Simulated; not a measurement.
# Ga3Ag3ReAsSe2, a composed functional +U: a self-consistent calculation at fixed positions

Program: an electronic-structure code (development build), plane waves with its own PAW datasets. The cell is a stack of two films. It was generated, and needn't be a real material.

## Input

Lengths are in Å, energies in eV and positions fractional. Keys for the starting density, mixing and convergence are left out.

```yaml
crystal:
  lattice:
    - [3.518978, 0.007127, 0.00773]
    - [0.969792, 3.272508, -0.008872]
    - [0.036915, -0.056624, 16.787732]
  atoms:
    - { symbol: Ga, position: [0.217829, 0.708877, 0.042553] }
    - { symbol: Ga, position: [0.216305, 0.741209, 0.216713] }
    - { symbol: Ga, position: [0.158641, 0.78722, 0.37272] }
    - { symbol: Ag, position: [0.734744, 0.282641, 0.1242] }
    - { symbol: Ag, position: [0.697484, 0.283689, 0.296482] }
    - { symbol: Ag, position: [0.673775, 0.272115, 0.452996] }
    - { symbol: Re, position: [0.55929, 0.5507, 0.594646] }
    - { symbol: As, position: [0.156772, 0.241044, 0.809609] }
    - { symbol: Se, position: [0.898136, 0.853215, 0.706265] }
    - { symbol: Se, position: [0.531778, 0.523102, 0.902645] }
kpoints:
  mp_grid: { grid: [5, 6, 1], shift: [0.0, 0.5, 0.0] }
magnetization:
  spin_polarized: false
scf:
  occupations: { method: methfessel_paxton, width: 0.0568 }
  lower_state_search: "off"
hamiltonian:
  pseudopotentials: { kind: paw }
  xc: { exchange: r2scan, correlation: pbe }
  hubbard:
    projectors: all-electron-ortho-atomic
    sites: [{ species: Re, l: d, u_eff: 3.89 }]
basis:
  ecutwfc: 500
```

## Result

- Free energy: -60866.8670 eV per cell, -6086.6867 eV per atom (its zero depends on the PAW datasets)
- Energy extrapolated to zero smearing: -60866.8669 eV per cell
- Valence electrons: 158
- k-points at the start of the run: 15
- Spin: not polarised

Electrons near each atom are the smooth valence density's integral over a sphere (radii in Å: Ga 1.40, Ag 1.40, Re 1.40, As 1.40, Se 1.40). The spheres may overlap, only waves up to 11 Å⁻¹ are summed, and the values aren't ionic charges.

| Atom | Electrons |
|---|---|
| Ga 1 | 11.91 |
| Ga 2 | 12.20 |
| Ga 3 | 12.31 |
| Ag 4 | 18.28 |
| Ag 5 | 18.49 |
| Ag 6 | 18.29 |
| Re 7 | 13.22 |
| As 8 | 13.92 |
| Se 9 | 15.13 |
| Se 10 | 15.06 |

Eigenvalues of the Hubbard occupation matrices (for one spin):

- Re 7 5d: 0.12 0.20 0.81 0.88 0.97

Long-wave Fourier components of the smooth valence density, as its integral over the cell times exp(-iG·r), in electrons:

| h k l | d, Å | Re | Im |
|---|---|---|---|
| 0 0 1 | 16.787 | -2.05 | -15.4 |
| 0 0 2 | 8.394 | -13.8 | 6.05 |
| 0 0 3 | 5.596 | -2.15 | -10.4 |
| 0 0 4 | 4.197 | -12.9 | -1.77 |
| 1 0 0 | 3.372 | -7.60 | 15.4 |
| 0 0 5 | 3.357 | -11.7 | -10.9 |
| 1 0 1 | 3.310 | 8.46 | -13.0 |
| 1 0 -1 | 3.302 | -4.03 | -20.6 |
| 0 1 0 | 3.271 | -20.4 | -8.48 |
| 0 1 -1 | 3.214 | 1.55 | 3.37 |
| 0 1 1 | 3.206 | -15.9 | 4.88 |
| 1 0 2 | 3.135 | -11.0 | -2.13 |
| 1 0 -2 | 3.122 | -29.4 | 7.57 |
| 0 1 -2 | 3.054 | -26.7 | 2.40 |

This state isn't known to be the ground state.
